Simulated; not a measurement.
# Zn2Pd2, HSE06: a self-consistent calculation at fixed positions

Program: an electronic-structure code (development build), plane waves with its own PAW datasets. The cell is strained, with displaced atoms. It was generated, and needn't be a real material.

## Input

Lengths are in Å, energies in eV and positions fractional. Keys for the starting density, mixing and convergence are left out.

```yaml
crystal:
  lattice:
    - [4.064757, -0.019212, 0.019093]
    - [-0.019212, 4.062084, -0.012066]
    - [0.015581, -0.009847, 3.311116]
  atoms:
    - { symbol: Zn, position: [0.065261, 0.532312, 0.503213], spin: 0.0 }
    - { symbol: Zn, position: [0.554421, 0.979602, 0.425013], spin: 0.0 }
    - { symbol: Pd, position: [0.986861, 0.977528, 0.946338], spin: 1.0 }
    - { symbol: Pd, position: [0.478684, 0.446701, 0.937352], spin: 1.0 }
kpoints:
  mp_grid: { grid: [3, 3, 3], shift: [0, 0, 0] }
magnetization:
  spin_polarized: true
scf:
  occupations: { method: cold, width: 0.2415 }
hamiltonian:
  pseudopotentials: { kind: paw }
  xc: hse06
basis:
  ecutwfc: 420
```

## Result

The hybrid ran on the mesh above. Its free energy and density were then corrected to a 5×5×5 mesh, by adding the change that a PBE run showed between the two meshes.

- Free energy: -20590.2634 eV per cell, -5147.5658 eV per atom (its zero depends on the PAW datasets)
- Valence electrons: 60
- k-points at the start of the run: 14
- Spin: collinear, with every site's spin moment under 0.01 μB

Electrons near each atom are the smooth valence density's integral over a sphere (radii in Å: Zn 1.40, Pd 1.40). The spheres may overlap, only waves up to 11 Å⁻¹ are summed, and the values aren't ionic charges.

| Atom | Electrons |
|---|---|
| Zn 1 | 11.74 |
| Zn 2 | 11.61 |
| Pd 3 | 17.60 |
| Pd 4 | 17.60 |

Long-wave Fourier components of the smooth valence density, as its integral over the cell times exp(-iG·r), in electrons:

| h k l | d, Å | Re | Im |
|---|---|---|---|
| 1 0 0 | 4.064 | -0.17 | -1.34 |
| 0 1 0 | 4.062 | 0.76 | 0.56 |
| 0 0 1 | 3.311 | 6.69 | 5.15 |
| 1 -1 0 | 2.887 | 6.91 | 2.55 |
| 1 1 0 | 2.860 | 6.19 | 14.1 |
| 1 0 1 | 2.579 | 1.15 | 3.25 |
| 0 1 -1 | 2.574 | 0.15 | -0.17 |
| 0 1 1 | 2.559 | 2.57 | -8.11 |
| 1 0 -1 | 2.555 | -1.82 | -2.61 |
| 1 -1 1 | 2.188 | 29.9 | 2.38 |
| 1 1 1 | 2.167 | 24.5 | 8.39 |
| 1 -1 -1 | 2.164 | 25.2 | -14.6 |
| 1 1 -1 | 2.162 | 27.4 | -8.43 |
| 2 0 0 | 2.032 | 24.3 | -5.59 |

This state isn't known to be the ground state.
